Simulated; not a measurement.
# OAl2, r2SCAN0: a self-consistent calculation at fixed positions

Program: an electronic-structure code (development build), plane waves with its own PAW datasets. The cell is strained, with displaced atoms. It was generated, and needn't be a real material.

## Input

Lengths are in Å, energies in eV and positions fractional. Keys for the starting density, mixing and convergence are left out.

```yaml
crystal:
  lattice:
    - [-0.047072, 2.404325, 2.478888]
    - [2.373034, -0.109029, 2.540844]
    - [2.310727, 2.403976, -0.046722]
  atoms:
    - { symbol: O, position: [0.99369, 0.978904, 0.008228] }
    - { symbol: Al, position: [0.266913, 0.248445, 0.24546] }
    - { symbol: Al, position: [0.741088, 0.74765, 0.765718] }
kpoints:
  mp_grid: { grid: [4, 4, 4], shift: [0, 0, 0] }
magnetization:
  spin_polarized: false
scf:
  occupations: { method: fermi_dirac }
hamiltonian:
  pseudopotentials: { kind: paw }
  xc: r2scan0
basis:
  ecutwfc: 500
```

## Result

The hybrid ran on the mesh above. Its free energy and density were then corrected to a 6×6×6 mesh, by adding the change that an r2SCAN run showed between the two meshes.

- Free energy: -1642.6971 eV per cell, -547.5657 eV per atom (its zero depends on the PAW datasets)
- Valence electrons: 12
- k-points at the start of the run: 36
- Spin: not polarised

Electrons near each atom are the smooth valence density's integral over a sphere (radii in Å: O 0.95, Al 1.40). The spheres may overlap, only waves up to 11 Å⁻¹ are summed, and the values aren't ionic charges.

| Atom | Electrons |
|---|---|
| O 1 | 5.86 |
| Al 2 | 2.92 |
| Al 3 | 2.97 |

Long-wave Fourier components of the smooth valence density, as its integral over the cell times exp(-iG·r), in electrons:

| h k l | d, Å | Re | Im |
|---|---|---|---|
| 0 1 0 | 2.918 | 4.12 | 0.56 |
| 1 0 0 | 2.826 | 4.02 | 0.17 |
| 0 0 1 | 2.817 | 4.18 | -0.20 |
| 1 1 1 | 2.750 | 4.05 | 0.48 |
| 1 1 0 | 2.531 | 3.48 | 0.67 |
| 1 0 1 | 2.455 | 3.70 | -0.03 |
| 0 1 1 | 2.364 | 3.85 | 0.31 |
| 0 1 -1 | 1.802 | 2.35 | 0.49 |
| 1 -1 0 | 1.742 | 2.11 | -0.22 |
| 1 2 1 | 1.732 | 2.03 | 0.64 |
| 2 1 1 | 1.725 | 2.16 | 0.43 |
| 1 0 -1 | 1.724 | 2.10 | 0.22 |
| 1 1 2 | 1.666 | 1.93 | 0.19 |
| 1 2 0 | 1.540 | 1.82 | 0.59 |

This state isn't known to be the ground state.
